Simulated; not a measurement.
# I2NC5H3, r2SCAN: a self-consistent calculation at fixed positions

Program: an electronic-structure code (development build), plane waves with its own PAW datasets. The cell comes from a database entry, at a slightly scaled volume.

## Input

Lengths are in Å, energies in eV and positions fractional. Keys for the starting density, mixing and convergence are left out.

```yaml
crystal:
  lattice:
    - [-3.37946, 0.0, 3.07747]
    - [3.37946, 0.0, 3.07747]
    - [0.0, 8.449271, 3.07747]
  atoms:
    - { symbol: I, position: [0.02609, 0.02609, 0.65822] }
    - { symbol: I, position: [0.68431, 0.68431, 0.34178] }
    - { symbol: "N", position: [0.7865, 0.7865, 0.0] }
    - { symbol: C, position: [0.7396, 0.7396, 0.8684] }
    - { symbol: C, position: [0.608, 0.608, 0.1316] }
    - { symbol: C, position: [0.5213, 0.5213, 0.858] }
    - { symbol: C, position: [0.3793, 0.3793, 0.142] }
    - { symbol: H, position: [0.493913, 0.493913, 0.747531] }
    - { symbol: H, position: [0.241444, 0.241444, 0.252469] }
    - { symbol: C, position: [0.342, 0.342, 0.0] }
    - { symbol: H, position: [0.169305, 0.169305, 0.0] }
kpoints:
  mp_grid: { grid: [4, 4, 2], shift: [0.5, 0.5, 0.5] }
magnetization:
  spin_polarized: false
scf:
  occupations: { method: fermi_dirac }
  lower_state_search: "off"
hamiltonian:
  pseudopotentials: { kind: paw }
  xc: r2scan
total_charge: -1
basis:
  ecutwfc: 500
```

## Result

- Free energy: -16739.0606 eV per cell, -1521.7328 eV per atom (its zero depends on the PAW datasets)
- Energy extrapolated to zero smearing: -16738.9793 eV per cell
- Valence electrons: 63
- k-points at the start of the run: 10
- Spin: not polarised

Electrons near each atom are the smooth valence density's integral over a sphere (radii in Å: I 1.40, N 1.02, C 1.06, H 0.66). The spheres may overlap, only waves up to 11 Å⁻¹ are summed, and the values aren't ionic charges.

| Atom | Electrons |
|---|---|
| I 1 | 15.25 |
| I 2 | 15.25 |
| N 3 | 5.65 |
| C 4 | 4.80 |
| C 5 | 4.80 |
| C 6 | 4.84 |
| C 7 | 4.84 |
| H 8 | 0.91 |
| H 9 | 0.91 |
| C 10 | 4.85 |
| H 11 | 0.91 |

Long-wave Fourier components of the smooth valence density, as its integral over the cell times exp(-iG·r), in electrons:

| h k l | d, Å | Re | Im |
|---|---|---|---|
| 0 0 1 | 8.449 | 1.93 | 0.00 |
| 0 1 0 | 4.394 | -1.29 | 12.9 |
| 0 1 1 | 4.394 | -1.29 | 12.9 |
| 1 0 0 | 4.394 | -1.29 | 12.9 |
| 1 0 1 | 4.394 | -1.29 | 12.9 |
| 0 0 2 | 4.225 | -5.72 | 0.00 |
| 0 1 2 | 3.540 | -15.6 | -15.5 |
| 0 1 -1 | 3.540 | -15.6 | -15.5 |
| 1 0 2 | 3.540 | -15.6 | -15.5 |
| 1 0 -1 | 3.540 | -15.6 | -15.5 |
| 1 -1 0 | 3.380 | 40.7 | 0.00 |
| 1 -1 1 | 3.138 | 1.51 | 0.00 |
| 1 -1 -1 | 3.138 | 1.51 | 0.00 |
| 1 1 1 | 3.078 | -8.18 | 23.5 |

This state isn't known to be the ground state.
